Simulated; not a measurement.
# KF3Co, a composed functional: a self-consistent calculation at fixed positions

Program: an electronic-structure code (development build), plane waves with its own PAW datasets. The cell is strained, with displaced atoms. It was generated, and needn't be a real material.

## Input

Lengths are in Å, energies in eV and positions fractional. Keys for the starting density, mixing and convergence are left out.

```yaml
crystal:
  lattice:
    - [4.031055, 0.014963, -0.001787]
    - [0.014963, 4.087916, 0.00741]
    - [-0.001787, 0.00741, 4.061497]
  atoms:
    - { symbol: K, position: [0.079481, 0.992747, 0.004286] }
    - { symbol: F, position: [0.01609, 0.403094, 0.531281] }
    - { symbol: F, position: [0.463942, 0.989047, 0.514175] }
    - { symbol: F, position: [0.500389, 0.535663, 0.994623] }
    - { symbol: Co, position: [0.44471, 0.466988, 0.519297] }
kpoints:
  mp_grid: { grid: [5, 5, 5], shift: [0.0, 0.0, 0.0] }
magnetization:
  spin_polarized: false
scf:
  occupations: { method: fermi_dirac, width: 0.0174 }
  lower_state_search: "off"
hamiltonian:
  pseudopotentials: { kind: paw }
  xc: { exchange: r2scan, correlation: pbe }
basis:
  ecutwfc: 500
```

## Result

- Free energy: -9104.8109 eV per cell, -1820.9622 eV per atom (its zero depends on the PAW datasets)
- Energy extrapolated to zero smearing: -9104.8094 eV per cell
- Valence electrons: 47
- k-points at the start of the run: 63
- Spin: not polarised

Electrons near each atom are the smooth valence density's integral over a sphere (radii in Å: K 1.40, F 0.96, Co 1.39). The spheres may overlap, only waves up to 11 Å⁻¹ are summed, and the values aren't ionic charges.

| Atom | Electrons |
|---|---|
| K 1 | 7.89 |
| F 2 | 6.81 |
| F 3 | 6.77 |
| F 4 | 6.75 |
| Co 5 | 16.99 |

Long-wave Fourier components of the smooth valence density, as its integral over the cell times exp(-iG·r), in electrons:

| h k l | d, Å | Re | Im |
|---|---|---|---|
| 0 1 0 | 4.088 | -12.4 | -4.36 |
| 0 0 1 | 4.061 | -13.7 | 3.51 |
| 1 0 0 | 4.031 | -13.7 | -9.81 |
| 0 1 1 | 2.886 | 11.3 | 4.45 |
| 1 1 0 | 2.881 | 10.2 | -1.09 |
| 0 1 -1 | 2.876 | 9.57 | 8.74 |
| 1 0 -1 | 2.862 | 9.56 | 4.69 |
| 1 0 1 | 2.860 | 10.9 | 2.48 |
| 1 -1 0 | 2.860 | 12.0 | 3.07 |
| 1 1 1 | 2.352 | 7.16 | -4.90 |
| 1 1 -1 | 2.348 | 7.45 | -4.85 |
| 1 -1 -1 | 2.342 | 6.01 | -5.01 |
| 1 -1 1 | 2.335 | 4.38 | -4.45 |
| 0 2 0 | 2.044 | 21.2 | 6.88 |

This state isn't known to be the ground state.
